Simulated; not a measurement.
# Co4Sr2Si6, a composed functional: a self-consistent calculation at fixed positions

Program: an electronic-structure code (development build), plane waves with its own PAW datasets. The cell is a known structure type with other elements put in, at an estimated volume. It was generated, and needn't be a real material.

## Input

Lengths are in Å, energies in eV and positions fractional. Keys for the starting density, mixing and convergence are left out.

```yaml
crystal:
  lattice:
    - [4.943399, 3.754659, 0.0]
    - [4.943399, -3.754659, 0.0]
    - [0.0, 0.0, -5.068375]
  atoms:
    - { symbol: Co, position: [0.209, 0.209, 0.0] }
    - { symbol: Co, position: [0.791, 0.791, 0.5] }
    - { symbol: Co, position: [0.791, 0.791, 0.0] }
    - { symbol: Co, position: [0.209, 0.209, 0.5] }
    - { symbol: Sr, position: [0.337, 0.663, 0.75] }
    - { symbol: Sr, position: [0.663, 0.337, 0.25] }
    - { symbol: Si, position: [0.551, 0.079, 0.75] }
    - { symbol: Si, position: [0.449, 0.921, 0.25] }
    - { symbol: Si, position: [0.079, 0.551, 0.25] }
    - { symbol: Si, position: [0.921, 0.449, 0.75] }
    - { symbol: Si, position: [0.935, 0.065, 0.75] }
    - { symbol: Si, position: [0.065, 0.935, 0.25] }
kpoints:
  mp_grid: { grid: [3, 3, 4], shift: [0.5, 0.5, 0.5] }
magnetization:
  spin_polarized: false
scf:
  occupations: { method: fermi_dirac }
  lower_state_search: "off"
hamiltonian:
  pseudopotentials: { kind: paw }
  xc: { exchange: r2scan, correlation: pbesol }
basis:
  ecutwfc: 500
```

## Result

- Free energy: -31518.4552 eV per cell, -2626.5379 eV per atom (its zero depends on the PAW datasets)
- Energy extrapolated to zero smearing: -31518.3707 eV per cell
- Valence electrons: 112
- k-points at the start of the run: 8
- Spin: not polarised

Electrons near each atom are the smooth valence density's integral over a sphere (radii in Å: Co 1.39, Sr 1.40, Si 1.40). The spheres may overlap, only waves up to 11 Å⁻¹ are summed, and the values aren't ionic charges.

| Atom | Electrons |
|---|---|
| Co 1 | 17.11 |
| Co 2 | 17.11 |
| Co 3 | 17.11 |
| Co 4 | 17.11 |
| Sr 5 | 8.15 |
| Sr 6 | 8.15 |
| Si 7 | 3.64 |
| Si 8 | 3.64 |
| Si 9 | 3.64 |
| Si 10 | 3.64 |
| Si 11 | 3.71 |
| Si 12 | 3.71 |

Long-wave Fourier components of the smooth valence density, as its integral over the cell times exp(-iG·r), in electrons:

| h k l | d, Å | Re | Im |
|---|---|---|---|
| 0 1 0 | 5.980 | 12.7 | 0.00 |
| 1 0 0 | 5.980 | 12.7 | 0.00 |
| 1 1 0 | 4.943 | -40.4 | 0.00 |
| 0 1 1 | 3.866 | -5.78 | 0.00 |
| 0 1 -1 | 3.866 | 5.78 | 0.00 |
| 1 0 1 | 3.866 | 5.78 | 0.00 |
| 1 0 -1 | 3.866 | -5.78 | 0.00 |
| 1 -1 0 | 3.755 | 45.9 | 0.00 |
| 1 2 0 | 3.018 | -37.8 | 0.00 |
| 2 1 0 | 3.018 | -37.8 | 0.00 |
| 1 -1 1 | 3.017 | -9.05 | 0.00 |
| 1 -1 -1 | 3.017 | 9.05 | 0.00 |
| 0 2 0 | 2.990 | -44.1 | 0.00 |
| 2 0 0 | 2.990 | -44.1 | 0.00 |

This state isn't known to be the ground state.
